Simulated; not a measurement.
# Mn2F4, a composed functional: a self-consistent calculation at fixed positions

Program: an electronic-structure code (development build), plane waves with its own PAW datasets. The cell is a known structure type with other elements put in, at an estimated volume. It was generated, and needn't be a real material.

## Input

Lengths are in Å, energies in eV and positions fractional. Keys for the starting density, mixing and convergence are left out.

```yaml
crystal:
  lattice:
    - [2.455601, 2.455601, 4.911202]
    - [-2.455601, 2.455601, 0.0]
    - [2.455601, 2.455601, 0.0]
  atoms:
    - { symbol: Mn, position: [0.0, 0.0, 0.0], spin: -4.5 }
    - { symbol: Mn, position: [0.5, 0.5, 0.0], spin: 4.5 }
    - { symbol: F, position: [0.25, 0.0, 0.25] }
    - { symbol: F, position: [0.75, 0.5, 0.25] }
    - { symbol: F, position: [0.25, 0.5, 0.75] }
    - { symbol: F, position: [0.75, 0.0, 0.75] }
kpoints:
  mp_grid: { grid: [4, 5, 6], shift: [0.0, 0.0, 0.0] }
magnetization:
  spin_polarized: true
scf:
  occupations: { method: cold, width: 0.1444 }
hamiltonian:
  pseudopotentials: { kind: paw }
  xc:
    exchange: { pbe: { weight: 1.0, kappa: 0.543, mu: 0.1666 } }
    correlation: pbesol
basis:
  ecutwfc: 420
```

## Result

- Free energy: -10980.8273 eV per cell, -1830.1379 eV per atom (its zero depends on the PAW datasets)
- Energy extrapolated to zero smearing: -10980.8273 eV per cell
- Valence electrons: 58
- k-points at the start of the run: 42
- Spin: collinear
- Total spin moment of the cell: about 0.0 μB

Electrons near each atom are the smooth valence density's integral over a sphere (radii in Å: Mn 1.40, F 0.96). The spheres may overlap, only waves up to 11 Å⁻¹ are summed, and the values aren't ionic charges. The spin moments are the program's own, from other spheres that don't overlap.

| Atom | Electrons | Spin moment, μB |
|---|---|---|
| Mn 1 | 14.38 | -4.16 |
| Mn 2 | 14.38 | 4.16 |
| F 3 | 6.78 | 0.00 |
| F 4 | 6.78 | 0.00 |
| F 5 | 6.78 | 0.00 |
| F 6 | 6.78 | 0.00 |

Long-wave Fourier components of the smooth valence density, as its integral over the cell times exp(-iG·r), in electrons:

| h k l | d, Å | Re | Im |
|---|---|---|---|
| 0 0 1 | 2.836 | 20.1 | 0.00 |
| 1 1 0 | 2.836 | 20.1 | 0.00 |
| 1 -1 0 | 2.836 | 20.1 | 0.00 |
| 2 0 1 | 2.836 | 20.1 | 0.00 |
| 1 1 1 | 2.456 | -1.14 | 0.00 |
| 1 -1 1 | 2.456 | -1.14 | 0.00 |
| 2 0 0 | 2.456 | -1.13 | 0.00 |
| 3 1 1 | 1.736 | 26.5 | 0.00 |
| 3 -1 1 | 1.736 | 26.5 | 0.00 |
| 0 2 0 | 1.736 | 26.5 | 0.00 |
| 1 1 -1 | 1.736 | 26.5 | 0.00 |
| 1 -1 -1 | 1.736 | 26.5 | 0.00 |
| 2 0 2 | 1.736 | 26.5 | 0.00 |
| 0 2 1 | 1.481 | 10.4 | 0.00 |

This state isn't known to be the ground state.
